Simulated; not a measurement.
# P10Hg6, r2SCAN: a self-consistent calculation at fixed positions

Program: an electronic-structure code (development build), plane waves with its own PAW datasets. The cell is a known structure type with other elements put in, then strained and with its atoms displaced. It was generated, and needn't be a real material.

## Input

Lengths are in Å, energies in eV and positions fractional. Keys for the starting density, mixing and convergence are left out.

```yaml
crystal:
  lattice:
    - [-0.241745, 7.436706, 0.005603]
    - [7.748155, -0.241745, -0.087678]
    - [3.831906, 3.592451, -6.908549]
  atoms:
    - { symbol: P, position: [0.800186, 0.306744, 0.700307] }
    - { symbol: P, position: [0.313325, 0.494949, 0.696372] }
    - { symbol: P, position: [0.488885, 0.971796, 0.702091] }
    - { symbol: P, position: [0.996947, 0.80133, 0.698834] }
    - { symbol: P, position: [0.672964, 0.526847, 0.304862] }
    - { symbol: P, position: [0.174849, 0.68607, 0.293887] }
    - { symbol: P, position: [0.007407, 0.192889, 0.287762] }
    - { symbol: P, position: [0.518664, 0.038911, 0.295783] }
    - { symbol: P, position: [0.009054, 0.985732, 0.99741] }
    - { symbol: P, position: [0.497727, 0.505172, 0.005761] }
    - { symbol: Hg, position: [0.247267, 0.258439, 0.495035] }
    - { symbol: Hg, position: [0.756396, 0.752289, 0.494026] }
    - { symbol: Hg, position: [0.874317, 0.387064, 0.995813] }
    - { symbol: Hg, position: [0.359767, 0.11564, 0.030351] }
    - { symbol: Hg, position: [0.135943, 0.652085, 0.991077] }
    - { symbol: Hg, position: [0.617053, 0.86274, 0.008802] }
kpoints:
  mp_grid: { grid: [3, 3, 3], shift: [0.0, 0.5, 0.5] }
magnetization:
  spin_polarized: false
scf:
  occupations: { method: fermi_dirac, width: 0.0914 }
  lower_state_search: "off"
hamiltonian:
  pseudopotentials: { kind: paw }
  xc: r2scan
basis:
  ecutwfc: 500
```

## Result

- Free energy: -90538.7925 eV per cell, -5658.6745 eV per atom (its zero depends on the PAW datasets)
- Energy extrapolated to zero smearing: -90538.6060 eV per cell
- Valence electrons: 170
- k-points at the start of the run: 14
- Spin: not polarised

Electrons near each atom are the smooth valence density's integral over a sphere (radii in Å: P 1.39, Hg 1.40). The spheres may overlap, only waves up to 11 Å⁻¹ are summed, and the values aren't ionic charges.

| Atom | Electrons |
|---|---|
| P 1 | 3.83 |
| P 2 | 3.82 |
| P 3 | 3.86 |
| P 4 | 3.86 |
| P 5 | 3.85 |
| P 6 | 3.90 |
| P 7 | 3.86 |
| P 8 | 3.87 |
| P 9 | 3.87 |
| P 10 | 3.86 |
| Hg 11 | 18.38 |
| Hg 12 | 18.39 |
| Hg 13 | 18.51 |
| Hg 14 | 18.50 |
| Hg 15 | 18.55 |
| Hg 16 | 18.49 |

Long-wave Fourier components of the smooth valence density, as its integral over the cell times exp(-iG·r), in electrons:

| h k l | d, Å | Re | Im |
|---|---|---|---|
| 0 0 1 | 6.866 | 34.1 | -4.40 |
| 0 1 1 | 6.806 | -0.82 | 1.12 |
| 0 1 0 | 6.675 | 0.01 | 5.42 |
| 1 0 0 | 6.533 | 0.40 | -2.69 |
| 1 0 1 | 6.531 | -1.96 | 0.88 |
| 1 -1 0 | 5.535 | 0.31 | -2.84 |
| 1 1 1 | 5.194 | 2.48 | -1.18 |
| 1 -1 -1 | 4.345 | -51.7 | -0.07 |
| 1 -1 1 | 4.275 | -55.6 | -6.50 |
| 1 1 2 | 4.173 | -52.6 | 1.43 |
| 1 1 0 | 4.113 | -50.5 | -2.61 |
| 0 1 2 | 3.979 | -3.86 | -1.91 |
| 0 1 -1 | 3.901 | 3.85 | 7.41 |
| 1 0 -1 | 3.897 | 0.36 | -5.33 |

This state isn't known to be the ground state.
